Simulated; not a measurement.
# Pb4As4, a composed functional: a self-consistent calculation at fixed positions

Program: an electronic-structure code (development build), plane waves with its own PAW datasets. The cell is a known structure type with other elements put in, at an estimated volume. It was generated, and needn't be a real material.

## Input

Lengths are in Å, energies in eV and positions fractional. Keys for the starting density, mixing and convergence are left out.

```yaml
crystal:
  lattice:
    - [6.617626, 0.0, 0.0]
    - [0.0, 6.165416, 0.0]
    - [0.0, 0.0, 5.337132]
  atoms:
    - { symbol: Pb, position: [0.2297, 0.9884, 0.25] }
    - { symbol: Pb, position: [0.7703, 0.0116, 0.75] }
    - { symbol: Pb, position: [0.2297, 0.5116, 0.75] }
    - { symbol: Pb, position: [0.7703, 0.4884, 0.25] }
    - { symbol: As, position: [0.8653, 0.0917, 0.25] }
    - { symbol: As, position: [0.1347, 0.9083, 0.75] }
    - { symbol: As, position: [0.8653, 0.4083, 0.75] }
    - { symbol: As, position: [0.1347, 0.5917, 0.25] }
kpoints:
  mp_grid: { grid: [2, 2, 2], shift: [0, 0, 0] }
magnetization:
  spin_polarized: false
scf:
  occupations: { method: fermi_dirac }
hamiltonian:
  pseudopotentials: { kind: paw }
  xc:
    exchange: pbe
    correlation: pbe
    exx: { coeff: 0.332, omega: 0.265 }
basis:
  ecutwfc: 420
```

## Result

The hybrid ran on the mesh above. Its free energy and density were then corrected to a 3×3×4 mesh, by adding the change that a PBE run showed between the two meshes.

- Free energy: -67069.9937 eV per cell, -8383.7492 eV per atom (its zero depends on the PAW datasets)
- Valence electrons: 116
- k-points at the start of the run: 8
- Spin: not polarised

Electrons near each atom are the smooth valence density's integral over a sphere (radii in Å: Pb 1.40, As 1.40). The spheres may overlap, only waves up to 11 Å⁻¹ are summed, and the values aren't ionic charges.

| Atom | Electrons |
|---|---|
| Pb 1 | 12.24 |
| Pb 2 | 12.24 |
| Pb 3 | 12.24 |
| Pb 4 | 12.24 |
| As 5 | 14.23 |
| As 6 | 14.23 |
| As 7 | 14.23 |
| As 8 | 14.23 |

Long-wave Fourier components of the smooth valence density, as its integral over the cell times exp(-iG·r), in electrons:

| h k l | d, Å | Re | Im |
|---|---|---|---|
| 1 0 0 | 6.618 | 42.2 | 0.00 |
| 1 1 0 | 4.511 | 23.0 | 0.00 |
| 1 -1 0 | 4.511 | -23.0 | 0.00 |
| 1 1 1 | 3.445 | -6.29 | 0.00 |
| 1 1 -1 | 3.445 | 6.29 | 0.00 |
| 1 -1 1 | 3.445 | -6.29 | 0.00 |
| 1 -1 -1 | 3.445 | 6.29 | 0.00 |
| 2 0 0 | 3.309 | -37.1 | 0.00 |
| 0 2 0 | 3.083 | 47.2 | 0.00 |
| 2 1 0 | 2.916 | 21.9 | 0.00 |
| 2 -1 0 | 2.916 | -21.9 | 0.00 |
| 1 2 0 | 2.794 | 13.7 | 0.00 |
| 1 -2 0 | 2.794 | 13.7 | 0.00 |
| 0 2 1 | 2.669 | -30.1 | 0.00 |

This state isn't known to be the ground state.
